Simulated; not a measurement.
# Ce4Pd2Sb4O2, a composed functional +U: a self-consistent calculation at fixed positions

Program: an electronic-structure code (development build), plane waves with its own PAW datasets. The cell is a known structure type with other elements put in, at an estimated volume. It was generated, and needn't be a real material.

## Input

Lengths are in Å, energies in eV and positions fractional. Keys for the starting density, mixing and convergence are left out.

```yaml
crystal:
  lattice:
    - [0.0, 4.463247, 0.0]
    - [7.963064, -2.231624, 0.0]
    - [-1.086649, 2.231624, -7.938353]
  atoms:
    - { symbol: Ce, position: [0.13162, 0.95219, 0.68895] }
    - { symbol: Ce, position: [0.86838, 0.04781, 0.31105] }
    - { symbol: Ce, position: [0.17243, 0.61335, 0.26849] }
    - { symbol: Ce, position: [0.82757, 0.38665, 0.73151] }
    - { symbol: Pd, position: [0.41128, 0.69824, 0.87568] }
    - { symbol: Pd, position: [0.58872, 0.30176, 0.12432] }
    - { symbol: Sb, position: [0.14855, 0.2694, 0.9723] }
    - { symbol: Sb, position: [0.85145, 0.7306, 0.0277] }
    - { symbol: Sb, position: [0.54815, 0.6446, 0.5483] }
    - { symbol: Sb, position: [0.45185, 0.3554, 0.4517] }
    - { symbol: O, position: [0.2784, 0.9264, 0.3696] }
    - { symbol: O, position: [0.7216, 0.0736, 0.6304] }
kpoints:
  mp_grid: { grid: [4, 3, 3], shift: [0.0, 0.5, 0.0] }
magnetization:
  spin_polarized: false
scf:
  occupations: { method: fermi_dirac }
hamiltonian:
  pseudopotentials: { kind: paw }
  xc: { exchange: rpbe, correlation: none }
  hubbard:
    projectors: all-electron-ortho-atomic
    sites:
      - { species: Ce, l: f, u_eff: 2.62 }
      - { species: Pd, l: d, u_eff: 2.86 }
basis:
  ecutwfc: 420
```

## Result

- Free energy: -66618.5850 eV per cell, -5551.5488 eV per atom (its zero depends on the PAW datasets)
- Energy extrapolated to zero smearing: -66618.3506 eV per cell
- Valence electrons: 156
- k-points at the start of the run: 19
- Spin: not polarised

Electrons near each atom are the smooth valence density's integral over a sphere (radii in Å: Ce 1.40, Pd 1.40, Sb 1.40, O 0.95). The spheres may overlap, only waves up to 11 Å⁻¹ are summed, and the values aren't ionic charges.

| Atom | Electrons |
|---|---|
| Ce 1 | 9.20 |
| Ce 2 | 9.20 |
| Ce 3 | 9.28 |
| Ce 4 | 9.28 |
| Pd 5 | 17.54 |
| Pd 6 | 17.54 |
| Sb 7 | 13.38 |
| Sb 8 | 13.38 |
| Sb 9 | 13.58 |
| Sb 10 | 13.58 |
| O 11 | 5.62 |
| O 12 | 5.62 |

Eigenvalues of the Hubbard occupation matrices (for one spin):

- Ce 1 4f: 0.01 0.01 0.02 0.02 0.03 0.03 0.40
- Ce 2 4f: 0.01 0.01 0.02 0.02 0.03 0.03 0.40
- Ce 3 4f: 0.01 0.01 0.02 0.02 0.03 0.04 0.37
- Ce 4 4f: 0.01 0.01 0.02 0.02 0.03 0.04 0.37
- Pd 5 4d: 0.93 0.93 0.96 0.96 0.97
- Pd 6 4d: 0.93 0.93 0.96 0.96 0.97

Long-wave Fourier components of the smooth valence density, as its integral over the cell times exp(-iG·r), in electrons:

| h k l | d, Å | Re | Im |
|---|---|---|---|
| 0 0 1 | 7.938 | 7.04 | 0.00 |
| 0 1 0 | 7.889 | -16.6 | 0.00 |
| 0 1 -1 | 6.019 | 5.49 | 0.00 |
| 0 1 1 | 5.251 | -19.1 | 0.00 |
| 1 0 0 | 4.185 | -18.2 | 0.00 |
| 1 -1 1 | 4.185 | -18.2 | 0.00 |
| 1 0 1 | 4.108 | 14.5 | 0.00 |
| 1 -1 0 | 4.108 | 14.5 | 0.00 |
| 0 0 2 | 3.969 | 15.5 | 0.00 |
| 0 2 0 | 3.945 | -29.6 | 0.00 |
| 0 2 -1 | 3.741 | -42.5 | 0.00 |
| 1 0 -1 | 3.397 | 10.2 | 0.00 |
| 1 -1 2 | 3.397 | 10.2 | 0.00 |
| 1 1 0 | 3.389 | 24.1 | 0.00 |

This state isn't known to be the ground state.
